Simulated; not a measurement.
# CaSnHGa, a composed functional: a self-consistent calculation at fixed positions

Program: an electronic-structure code (development build), plane waves with its own PAW datasets. The cell is a known structure type with other elements put in, at an estimated volume. It was generated, and needn't be a real material.

## Input

Lengths are in Å, energies in eV and positions fractional. Keys for the starting density, mixing and convergence are left out.

```yaml
crystal:
  lattice:
    - [4.438513, 0.0, 0.0]
    - [-2.219256, 3.84387, 0.0]
    - [0.0, 0.0, 5.1398]
  atoms:
    - { symbol: Ca, position: [0.0, 0.0, 0.0] }
    - { symbol: Sn, position: [0.3333, 0.6667, 0.4521] }
    - { symbol: H, position: [0.6667, 0.3333, 0.9366] }
    - { symbol: Ga, position: [0.6667, 0.3333, 0.6006] }
kpoints:
  mp_grid: { grid: [5, 5, 4], shift: [0.0, 0.0, 0.0] }
magnetization:
  spin_polarized: false
scf:
  occupations: { method: fermi_dirac }
  lower_state_search: "off"
hamiltonian:
  pseudopotentials: { kind: paw }
  xc: { exchange: slater, correlation: lda }
basis:
  ecutwfc: 420
```

## Result

- Free energy: -11376.2818 eV per cell, -2844.0705 eV per atom (its zero depends on the PAW datasets)
- Energy extrapolated to zero smearing: -11376.2765 eV per cell
- Valence electrons: 38
- k-points at the start of the run: 33
- Spin: not polarised

Electrons near each atom are the smooth valence density's integral over a sphere (radii in Å: Ca 1.40, Sn 1.40, H 0.66, Ga 1.40). The spheres may overlap, only waves up to 11 Å⁻¹ are summed, and the values aren't ionic charges.

| Atom | Electrons |
|---|---|
| Ca 1 | 8.33 |
| Sn 2 | 12.37 |
| H 3 | 0.63 |
| Ga 4 | 12.19 |

Long-wave Fourier components of the smooth valence density, as its integral over the cell times exp(-iG·r), in electrons:

| h k l | d, Å | Re | Im |
|---|---|---|---|
| 0 0 1 | 5.140 | -11.4 | 3.61 |
| 0 1 0 | 3.844 | -3.86 | -1.00 |
| 1 0 0 | 3.844 | -3.86 | 1.00 |
| 1 -1 0 | 3.844 | -3.87 | -1.00 |
| 0 1 1 | 3.078 | 20.2 | -2.61 |
| 0 1 -1 | 3.078 | 5.92 | 0.58 |
| 1 0 1 | 3.078 | 5.92 | -0.58 |
| 1 0 -1 | 3.078 | 20.2 | 2.61 |
| 1 -1 1 | 3.078 | 20.2 | -2.61 |
| 1 -1 -1 | 3.078 | 5.93 | 0.58 |
| 0 0 2 | 2.570 | 13.6 | -3.54 |
| 1 1 0 | 2.219 | 18.0 | 0.00 |
| 1 -2 0 | 2.219 | 18.0 | 0.00 |
| 2 -1 0 | 2.219 | 18.0 | 0.00 |

This state isn't known to be the ground state.
